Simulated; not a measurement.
# Si2Dy2Ni2, a composed functional: a self-consistent calculation at fixed positions

Program: an electronic-structure code (development build), plane waves with its own PAW datasets. The cell is a known structure type with other elements put in, at an estimated volume. It was generated, and needn't be a real material.

## Input

Lengths are in Å, energies in eV and positions fractional. Keys for the starting density, mixing and convergence are left out.

```yaml
crystal:
  lattice:
    - [4.135491, 0.0, 0.0]
    - [-2.067746, 3.581444, 0.0]
    - [0.0, 0.0, 7.277616]
  atoms:
    - { symbol: Si, position: [0.3333, 0.6667, 0.775] }
    - { symbol: Si, position: [0.6666, 0.3333, 0.275] }
    - { symbol: Dy, position: [0.0, 0.0, 0.0] }
    - { symbol: Dy, position: [0.0, 0.0, 0.5] }
    - { symbol: Ni, position: [0.3333, 0.6667, 0.234] }
    - { symbol: Ni, position: [0.6666, 0.3333, 0.734] }
kpoints:
  mp_grid: { grid: [5, 5, 3], shift: [0.0, 0.0, 0.5] }
magnetization:
  spin_polarized: false
scf:
  occupations: { method: cold, width: 0.0961 }
  lower_state_search: "off"
hamiltonian:
  pseudopotentials: { kind: paw }
  xc: { exchange: { rpbe: 0.25, rpw86: 0.75 }, correlation: pbe }
basis:
  ecutwfc: 420
```

## Result

- Free energy: -34324.5441 eV per cell, -5720.7573 eV per atom (its zero depends on the PAW datasets)
- Energy extrapolated to zero smearing: -34324.5469 eV per cell
- Valence electrons: 84
- k-points at the start of the run: 24
- Spin: not polarised

Electrons near each atom are the smooth valence density's integral over a sphere (radii in Å: Si 1.40, Dy 1.40, Ni 1.38). The spheres may overlap, only waves up to 11 Å⁻¹ are summed, and the values aren't ionic charges.

| Atom | Electrons |
|---|---|
| Si 1 | 3.47 |
| Si 2 | 3.47 |
| Dy 3 | 17.95 |
| Dy 4 | 17.95 |
| Ni 5 | 17.77 |
| Ni 6 | 17.77 |

Long-wave Fourier components of the smooth valence density, as the integral over the cell of the density times exp(-iG·r), in electrons:

| h k l | d, Å | Re | Im |
|---|---|---|---|
| 0 0 2 | 3.639 | -3.72 | -4.77 |
| 0 1 0 | 3.581 | 12.0 | 0.00 |
| 1 0 0 | 3.581 | 11.9 | -0.01 |
| 1 -1 0 | 3.581 | 11.9 | -0.01 |
| 0 1 1 | 3.213 | 22.0 | 2.83 |
| 0 1 -1 | 3.213 | -22.0 | 2.83 |
| 1 0 1 | 3.213 | -22.0 | -2.84 |
| 1 0 -1 | 3.213 | 22.0 | -2.82 |
| 1 -1 1 | 3.213 | 22.0 | 2.84 |
| 1 -1 -1 | 3.213 | -22.0 | 2.82 |
| 0 1 2 | 2.553 | 35.0 | 2.29 |
| 0 1 -2 | 2.553 | 35.0 | -2.29 |
| 1 0 2 | 2.553 | 35.0 | 2.29 |
| 1 0 -2 | 2.553 | 35.0 | -2.29 |

This state isn't known to be the ground state. Spin polarisation was switched off, and a magnetic state may lie much lower.
